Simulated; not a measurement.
# Zn2Ni2, PBE: a self-consistent calculation at fixed positions

Program: an electronic-structure code (development build), plane waves with its own PAW datasets. The cell is a known structure type with other elements put in, at an estimated volume, with no exact symmetry. It was generated, and needn't be a real material.

## Input

Lengths are in Å, energies in eV and positions fractional. Keys for the starting density, mixing and convergence are left out.

```yaml
crystal:
  lattice:
    - [3.727485, 0.065724, 0.04212]
    - [-1.806823, 3.205587, -0.015855]
    - [0.052674, 0.007516, 4.670914]
  atoms:
    - { symbol: Zn, position: [0.330923, 0.654998, 0.252134] }
    - { symbol: Zn, position: [0.66714, 0.327406, 0.753572] }
    - { symbol: Ni, position: [0.002658, 0.003468, 0.999863], spin: 1.99, spin_axis: [-0.7724, -0.61511, 0.15825] }
    - { symbol: Ni, position: [0.993305, 0.001195, 0.504747], spin: 1.99, spin_axis: [-0.12975, 0.99001, 0.05521] }
kpoints:
  mp_grid: { grid: [6, 6, 4], shift: [0.0, 0.0, 0.0] }
magnetization:
  noncollinear: true
  spin_orbit: false
scf:
  occupations: { method: fermi_dirac, width: 0.1183 }
hamiltonian:
  pseudopotentials: { kind: paw }
  xc: pbe
basis:
  ecutwfc: 420
```

## Result

The moments were held by a constraint that the input above leaves out: spin_locking {"lock_directions": true}.

- Free energy: -18316.8838 eV per cell, -4579.2210 eV per atom (its zero depends on the PAW datasets)
- Energy extrapolated to zero smearing: -18316.8088 eV per cell
- Valence electrons: 60
- k-points at the start of the run: 76
- Spin: spinor wavefunctions, with every site's spin moment under 0.01 μB

Electrons near each atom are the smooth valence density's integral over a sphere (radii in Å: Zn 1.40, Ni 1.38). The spheres may overlap, only waves up to 11 Å⁻¹ are summed, and the values aren't ionic charges.

| Atom | Electrons |
|---|---|
| Zn 1 | 11.46 |
| Zn 2 | 11.49 |
| Ni 3 | 17.86 |
| Ni 4 | 17.86 |

Long-wave Fourier components of the smooth valence density, as its integral over the cell times exp(-iG·r), in electrons:

| h k l | d, Å | Re | Im |
|---|---|---|---|
| 0 0 1 | 4.670 | 0.10 | 0.49 |
| 1 0 0 | 3.279 | 19.7 | 0.31 |
| 0 1 0 | 3.237 | 19.2 | -0.93 |
| 1 -1 0 | 3.181 | 19.4 | 1.20 |
| 1 0 1 | 2.711 | -13.8 | -0.20 |
| 0 1 1 | 2.664 | 13.4 | 0.72 |
| 1 0 -1 | 2.657 | 13.6 | -0.82 |
| 0 1 -1 | 2.657 | -13.4 | -1.56 |
| 1 -1 1 | 2.651 | 13.5 | -1.09 |
| 1 -1 -1 | 2.607 | -13.4 | -0.53 |
| 0 0 2 | 2.335 | 9.07 | -0.16 |
| 1 0 2 | 1.921 | 26.2 | -0.51 |
| 1 -1 2 | 1.899 | 26.1 | -0.55 |
| 1 1 0 | 1.896 | 32.2 | 0.71 |
